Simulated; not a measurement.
# ZrB2, ωPBEh: a self-consistent calculation at fixed positions

Program: an electronic-structure code (development build), plane waves with its own PAW datasets. The cell is a known structure type with other elements put in, then strained and with its atoms displaced. It was generated, and needn't be a real material.

## Input

Lengths are in Å, energies in eV and positions fractional. Keys for the starting density, mixing and convergence are left out.

```yaml
crystal:
  lattice:
    - [1.45682, 2.524227, 0.001082]
    - [-1.459898, 2.526005, -0.003274]
    - [0.005399, -0.001569, 3.61063]
  atoms:
    - { symbol: Zr, position: [0.985525, 0.994152, 0.993653] }
    - { symbol: B, position: [0.334924, 0.345928, 0.495503] }
    - { symbol: B, position: [0.648896, 0.641992, 0.513154] }
kpoints:
  mp_grid: { grid: [5, 5, 3], shift: [0, 0, 0] }
magnetization:
  spin_polarized: false
scf:
  occupations: { method: fermi_dirac }
hamiltonian:
  pseudopotentials: { kind: paw }
  xc: wpbeh
basis:
  ecutwfc: 420
```

## Result

The hybrid ran on the mesh above. Its free energy and density were then corrected to a 7×7×5 mesh, by adding the change that a PBE run showed between the two meshes.

- Free energy: -4499.2055 eV per cell, -1499.7352 eV per atom (its zero depends on the PAW datasets)
- Valence electrons: 18
- k-points at the start of the run: 38
- Spin: not polarised

Electrons near each atom are the smooth valence density's integral over a sphere (radii in Å: Zr 1.40, B 1.15). The spheres may overlap, only waves up to 11 Å⁻¹ are summed, and the values aren't ionic charges.

| Atom | Electrons |
|---|---|
| Zr 1 | 10.70 |
| B 2 | 3.74 |
| B 3 | 3.74 |

Long-wave Fourier components of the smooth valence density, as its integral over the cell times exp(-iG·r), in electrons:

| h k l | d, Å | Re | Im |
|---|---|---|---|
| 0 0 1 | 3.611 | 3.60 | 0.40 |
| 0 1 0 | 2.527 | 3.37 | 0.12 |
| 1 1 0 | 2.525 | 3.93 | 0.53 |
| 1 0 0 | 2.524 | 3.45 | 0.36 |
| 0 1 -1 | 2.073 | 4.25 | 0.05 |
| 1 0 1 | 2.071 | 4.00 | 0.45 |
| 1 1 -1 | 2.070 | 3.65 | 0.33 |
| 1 1 1 | 2.068 | 3.76 | 0.58 |
| 0 1 1 | 2.067 | 4.08 | 0.26 |
| 1 0 -1 | 2.067 | 4.13 | 0.24 |
| 0 0 2 | 1.805 | 3.20 | 0.15 |
| 0 1 -2 | 1.471 | 1.24 | -0.07 |
| 1 0 2 | 1.470 | 1.24 | 0.23 |
| 1 1 -2 | 1.469 | 1.33 | 0.07 |

This state isn't known to be the ground state.
